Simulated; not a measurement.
# O6NdNbBa2, a composed functional: a self-consistent calculation at fixed positions

Program: an electronic-structure code (development build), plane waves with its own PAW datasets. The cell is disordered. It was generated, and needn't be a real material.

## Input

Lengths are in Å, energies in eV and positions fractional. Keys for the starting density, mixing and convergence are left out.

```yaml
crystal:
  lattice:
    - [6.987939, 0.608236, 0.241992]
    - [0.035159, 5.198208, -0.879736]
    - [-0.673764, 0.657249, 4.32875]
  atoms:
    - { symbol: O, position: [0.301405, 0.032325, 0.090781] }
    - { symbol: O, position: [0.138749, 0.888927, 0.685547] }
    - { symbol: O, position: [0.526552, 0.933422, 0.99817] }
    - { symbol: O, position: [0.728938, 0.154378, 0.742104] }
    - { symbol: Nd, position: [0.77124, 0.617455, 0.75789] }
    - { symbol: O, position: [0.335828, 0.750111, 0.548207] }
    - { symbol: O, position: [0.523152, 0.678066, 0.218659] }
    - { symbol: Nb, position: [0.199182, 0.633826, 0.086713] }
    - { symbol: Ba, position: [0.371064, 0.259244, 0.60358] }
    - { symbol: Ba, position: [0.897261, 0.073534, 0.265903] }
kpoints:
  mp_grid: { grid: [3, 4, 4], shift: [0.0, 0.5, 0.0] }
magnetization:
  spin_polarized: false
scf:
  occupations: { method: fermi_dirac, width: 0.0283 }
  lower_state_search: "off"
hamiltonian:
  pseudopotentials: { kind: paw }
  xc:
    exchange: { pbe: { weight: 1.0, kappa: 0.524, mu: 0.1586 } }
    correlation: { pbe: { weight: 1.0, beta: 0.0301 } }
basis:
  ecutwfc: 420
```

## Result

- Free energy: -26991.8437 eV per cell, -2699.1844 eV per atom (its zero depends on the PAW datasets)
- Energy extrapolated to zero smearing: -26991.7978 eV per cell
- Valence electrons: 83
- k-points at the start of the run: 24
- Spin: not polarised

Electrons near each atom are the smooth valence density's integral over a sphere (radii in Å: O 0.95, Nd 1.40, Nb 1.40, Ba 1.40). The spheres may overlap, only waves up to 11 Å⁻¹ are summed, and the values aren't ionic charges.

| Atom | Electrons |
|---|---|
| O 1 | 5.54 |
| O 2 | 5.53 |
| O 3 | 5.47 |
| O 4 | 5.60 |
| Nd 5 | 11.50 |
| O 6 | 5.51 |
| O 7 | 5.47 |
| Nb 8 | 11.20 |
| Ba 9 | 7.54 |
| Ba 10 | 7.52 |

Long-wave Fourier components of the smooth valence density, as its integral over the cell times exp(-iG·r), in electrons:

| h k l | d, Å | Re | Im |
|---|---|---|---|
| 1 0 0 | 6.955 | -7.01 | -7.13 |
| 0 1 0 | 5.252 | 6.47 | 15.2 |
| 0 0 1 | 4.405 | 6.58 | 6.11 |
| 1 1 0 | 4.374 | 6.55 | -3.46 |
| 1 -1 0 | 4.030 | -7.57 | -0.80 |
| 1 0 -1 | 3.909 | 8.46 | -2.18 |
| 1 0 1 | 3.558 | -10.4 | -0.37 |
| 2 0 0 | 3.477 | -15.1 | 4.27 |
| 0 1 -1 | 3.390 | -0.74 | 6.27 |
| 0 1 1 | 3.361 | 3.42 | 3.91 |
| 1 1 -1 | 3.223 | -5.94 | 4.07 |
| 1 -1 -1 | 3.056 | -21.2 | 2.61 |
| 2 1 0 | 3.020 | 11.5 | 0.71 |
| 1 1 1 | 2.997 | -8.54 | -3.28 |

This state isn't known to be the ground state.
